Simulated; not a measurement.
# Bi2Fe4O8, PBE +U: a self-consistent calculation at fixed positions

Program: an electronic-structure code (development build), plane waves with its own PAW datasets. The cell is a known structure type with other elements put in, then strained and with its atoms displaced. It was generated, and needn't be a real material.

## Input

Lengths are in Å, energies in eV and positions fractional. Keys for the starting density, mixing and convergence are left out.

```yaml
crystal:
  lattice:
    - [-0.035902, 4.545346, 4.508133]
    - [4.590692, -0.083178, 4.555409]
    - [4.455687, 4.457616, 0.051828]
  atoms:
    - { symbol: Bi, position: [0.00107, 0.022055, 0.972292] }
    - { symbol: Bi, position: [0.222549, 0.246469, 0.264519] }
    - { symbol: Fe, position: [0.637258, 0.633342, 0.649231] }
    - { symbol: Fe, position: [0.135259, 0.609936, 0.622141] }
    - { symbol: Fe, position: [0.643841, 0.587599, 0.170836] }
    - { symbol: Fe, position: [0.634668, 0.143022, 0.636976] }
    - { symbol: O, position: [0.40143, 0.342339, 0.361915] }
    - { symbol: O, position: [0.351678, 0.878497, 0.90702] }
    - { symbol: O, position: [0.377709, 0.364827, 0.835445] }
    - { symbol: O, position: [0.851702, 0.365403, 0.875631] }
    - { symbol: O, position: [0.876654, 0.396607, 0.33702] }
    - { symbol: O, position: [0.867733, 0.910875, 0.868256] }
    - { symbol: O, position: [0.355367, 0.860163, 0.41231] }
    - { symbol: O, position: [0.820987, 0.913811, 0.411894] }
kpoints:
  mp_grid: { grid: [4, 4, 4], shift: [0.0, 0.0, 0.5] }
magnetization:
  spin_polarized: true
scf:
  occupations: { method: fermi_dirac }
hamiltonian:
  pseudopotentials: { kind: paw }
  xc: pbe
  hubbard:
    projectors: all-electron-ortho-atomic
    sites: [{ species: Fe, l: d, u_eff: 6.47 }]
basis:
  ecutwfc: 420
```

## Result

- Free energy: -47236.0127 eV per cell, -3374.0009 eV per atom (its zero depends on the PAW datasets)
- Energy extrapolated to zero smearing: -47235.9675 eV per cell
- Valence electrons: 142
- k-points at the start of the run: 32
- Spin: collinear
- Total spin moment of the cell: about 15.2 μB

Electrons near each atom are the smooth valence density's integral over a sphere (radii in Å: Bi 1.40, Fe 1.40, O 0.95). The spheres may overlap, only waves up to 11 Å⁻¹ are summed, and the values aren't ionic charges. The spin moments are the program's own, from other spheres that don't overlap.

| Atom | Electrons | Spin moment, μB |
|---|---|---|
| Bi 1 | 13.89 | -0.01 |
| Bi 2 | 13.46 | -0.03 |
| Fe 3 | 15.04 | 3.42 |
| Fe 4 | 14.97 | 3.45 |
| Fe 5 | 15.29 | 3.20 |
| Fe 6 | 15.39 | 3.32 |
| O 7 | 5.69 | -0.04 |
| O 8 | 5.72 | 0.00 |
| O 9 | 5.70 | -0.02 |
| O 10 | 5.82 | 0.02 |
| O 11 | 5.90 | -0.01 |
| O 12 | 5.80 | 0.01 |
| O 13 | 5.65 | -0.06 |
| O 14 | 5.62 | 0.02 |

Long-wave Fourier components of the smooth valence density, as its integral over the cell times exp(-iG·r), in electrons:

| h k l | d, Å | Re | Im |
|---|---|---|---|
| 0 1 0 | 5.332 | -9.20 | -0.03 |
| 1 0 0 | 5.258 | -6.09 | 11.4 |
| 1 1 1 | 5.204 | -10.5 | -7.39 |
| 0 0 1 | 5.125 | -11.1 | 10.6 |
| 1 0 1 | 4.541 | 3.49 | 0.47 |
| 0 1 1 | 4.538 | 0.81 | 1.66 |
| 1 1 0 | 4.505 | 3.94 | -3.30 |
| 1 -1 0 | 3.272 | 15.0 | -0.99 |
| 1 2 1 | 3.233 | 17.9 | 8.39 |
| 2 1 1 | 3.201 | 15.5 | 4.05 |
| 0 1 -1 | 3.196 | 17.5 | -7.36 |
| 1 0 -1 | 3.163 | 17.1 | 0.14 |
| 1 1 2 | 3.151 | 18.3 | 7.57 |
| 0 2 1 | 2.780 | 25.3 | 17.3 |

This state isn't known to be the ground state.
